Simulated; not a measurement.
# Hg2Eu4O8, r2SCAN: a self-consistent calculation at fixed positions

Program: an electronic-structure code (development build), plane waves with its own PAW datasets. The cell is a known structure type with other elements put in, at an estimated volume. It was generated, and needn't be a real material.

## Input

Lengths are in Å, energies in eV and positions fractional. Keys for the starting density, mixing and convergence are left out.

```yaml
crystal:
  lattice:
    - [0.0, 4.949684, 4.949684]
    - [4.949684, 0.0, 4.949684]
    - [4.949684, 4.949684, 0.0]
  atoms:
    - { symbol: Hg, position: [0.375, 0.375, 0.375] }
    - { symbol: Hg, position: [0.625, 0.625, 0.625] }
    - { symbol: Eu, position: [0.0, 0.0, 0.0] }
    - { symbol: Eu, position: [0.5, 0.0, 0.0] }
    - { symbol: Eu, position: [0.0, 0.0, 0.5] }
    - { symbol: Eu, position: [0.0, 0.5, 0.0] }
    - { symbol: O, position: [0.22968, 0.22968, 0.22968] }
    - { symbol: O, position: [0.18904, 0.77032, 0.77032] }
    - { symbol: O, position: [0.22968, 0.22968, 0.81096] }
    - { symbol: O, position: [0.77032, 0.18904, 0.77032] }
    - { symbol: O, position: [0.81096, 0.22968, 0.22968] }
    - { symbol: O, position: [0.77032, 0.77032, 0.77032] }
    - { symbol: O, position: [0.22968, 0.81096, 0.22968] }
    - { symbol: O, position: [0.77032, 0.77032, 0.18904] }
kpoints:
  mp_grid: { grid: [3, 3, 3], shift: [0.0, 0.0, 0.0] }
magnetization:
  spin_polarized: false
scf:
  occupations: { method: fermi_dirac }
  lower_state_search: standard
hamiltonian:
  pseudopotentials: { kind: paw }
  xc: r2scan
basis:
  ecutwfc: 500
```

## Result

- Free energy: -67310.3915 eV per cell, -4807.8851 eV per atom (its zero depends on the PAW datasets)
- Energy extrapolated to zero smearing: -67310.3100 eV per cell
- Valence electrons: 156
- k-points at the start of the run: 4
- Spin: not polarised

Electrons near each atom are the smooth valence density's integral over a sphere (radii in Å: Hg 1.40, Eu 1.40, O 0.95). The spheres may overlap, only waves up to 11 Å⁻¹ are summed, and the values aren't ionic charges.

| Atom | Electrons |
|---|---|
| Hg 1 | 18.30 |
| Hg 2 | 18.30 |
| Eu 3 | 14.88 |
| Eu 4 | 14.88 |
| Eu 5 | 14.88 |
| Eu 6 | 14.88 |
| O 7 | 5.66 |
| O 8 | 5.66 |
| O 9 | 5.66 |
| O 10 | 5.66 |
| O 11 | 5.66 |
| O 12 | 5.66 |
| O 13 | 5.66 |
| O 14 | 5.66 |

Long-wave Fourier components of the smooth valence density, as its integral over the cell times exp(-iG·r), in electrons:

| h k l | d, Å | Re | Im |
|---|---|---|---|
| 0 0 1 | 5.715 | 12.1 | 0.00 |
| 0 1 0 | 5.715 | 12.1 | 0.00 |
| 1 0 0 | 5.715 | 12.1 | 0.00 |
| 1 1 1 | 5.715 | -12.1 | 0.00 |
| 0 1 -1 | 3.500 | 30.5 | 0.00 |
| 1 0 -1 | 3.500 | 30.5 | 0.00 |
| 1 1 2 | 3.500 | -30.5 | 0.00 |
| 1 2 1 | 3.500 | -30.5 | 0.00 |
| 1 -1 0 | 3.500 | 30.5 | 0.00 |
| 2 1 1 | 3.500 | -30.5 | 0.00 |
| 0 1 2 | 2.985 | 34.1 | 0.00 |
| 0 2 1 | 2.985 | 34.1 | 0.00 |
| 1 0 2 | 2.985 | 34.1 | 0.00 |
| 1 2 2 | 2.985 | 34.1 | 0.00 |

This state isn't known to be the ground state.
